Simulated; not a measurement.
# I2Li2O4H8, r2SCAN: a self-consistent calculation at fixed positions

Program: an electronic-structure code (development build), plane waves with its own PAW datasets. The cell comes from a database entry, at a slightly scaled volume.

## Input

Lengths are in Å, energies in eV and positions fractional. Keys for the starting density, mixing and convergence are left out.

```yaml
crystal:
  lattice:
    - [5.421438, 0.0, 0.0]
    - [2.655232, 6.261423, 0.0]
    - [1.117269, 3.070856, 6.109346]
  atoms:
    - { symbol: I, position: [0.25309, 0.13252, 0.22338] }
    - { symbol: I, position: [0.74691, 0.86748, 0.77662] }
    - { symbol: Li, position: [0.297, 0.406, 0.48] }
    - { symbol: Li, position: [0.703, 0.594, 0.52] }
    - { symbol: O, position: [0.985, 0.7067, 0.308] }
    - { symbol: O, position: [0.015, 0.2933, 0.692] }
    - { symbol: O, position: [0.606, 0.4825, 0.3072] }
    - { symbol: O, position: [0.394, 0.5175, 0.6928] }
    - { symbol: H, position: [0.979161, 0.710554, 0.167861] }
    - { symbol: H, position: [0.020839, 0.289446, 0.832139] }
    - { symbol: H, position: [0.071801, 0.81468, 0.287168] }
    - { symbol: H, position: [0.928199, 0.18532, 0.712832] }
    - { symbol: H, position: [0.564661, 0.62891, 0.172618] }
    - { symbol: H, position: [0.435339, 0.37109, 0.827382] }
    - { symbol: H, position: [0.72709, 0.363156, 0.263887] }
    - { symbol: H, position: [0.27291, 0.636844, 0.736113] }
kpoints:
  mp_grid: { grid: [4, 3, 3], shift: [0.0, 0.5, 0.0] }
magnetization:
  spin_polarized: false
scf:
  occupations: { method: fermi_dirac }
  lower_state_search: "off"
hamiltonian:
  pseudopotentials: { kind: paw }
  xc: r2scan
total_charge: 1
basis:
  ecutwfc: 500
```

## Result

- Free energy: -17877.7539 eV per cell, -1117.3596 eV per atom (its zero depends on the PAW datasets)
- Energy extrapolated to zero smearing: -17877.6472 eV per cell
- Valence electrons: 71
- k-points at the start of the run: 19
- Spin: not polarised

Electrons near each atom are the smooth valence density's integral over a sphere (radii in Å: I 1.40, Li 1.40, O 0.95, H 0.66). The spheres may overlap, only waves up to 11 Å⁻¹ are summed, and the values aren't ionic charges.

| Atom | Electrons |
|---|---|
| I 1 | 14.97 |
| I 2 | 14.97 |
| Li 3 | 3.12 |
| Li 4 | 3.12 |
| O 5 | 6.03 |
| O 6 | 6.03 |
| O 7 | 6.03 |
| O 8 | 6.03 |
| H 9 | 1.05 |
| H 10 | 1.05 |
| H 11 | 1.05 |
| H 12 | 1.05 |
| H 13 | 1.05 |
| H 14 | 1.05 |
| H 15 | 1.05 |
| H 16 | 1.05 |

Long-wave Fourier components of the smooth valence density, as its integral over the cell times exp(-iG·r), in electrons:

| h k l | d, Å | Re | Im |
|---|---|---|---|
| 0 0 1 | 6.109 | -7.11 | 0.00 |
| 0 1 0 | 5.594 | -0.70 | 0.00 |
| 0 1 1 | 5.550 | 1.67 | 0.00 |
| 1 0 0 | 4.989 | 1.63 | 0.00 |
| 1 1 0 | 4.650 | -14.0 | 0.00 |
| 1 1 1 | 4.537 | -16.6 | 0.00 |
| 1 0 -1 | 3.918 | 16.6 | 0.00 |
| 1 0 1 | 3.813 | -16.1 | 0.00 |
| 0 1 -1 | 3.429 | 16.7 | 0.00 |
| 0 1 2 | 3.399 | -16.5 | 0.00 |
| 1 2 1 | 3.292 | 0.83 | 0.00 |
| 1 -1 -1 | 3.216 | 29.8 | 0.00 |
| 1 1 -1 | 3.203 | 6.12 | 0.00 |
| 1 -1 0 | 3.194 | 23.7 | 0.00 |

This state isn't known to be the ground state.
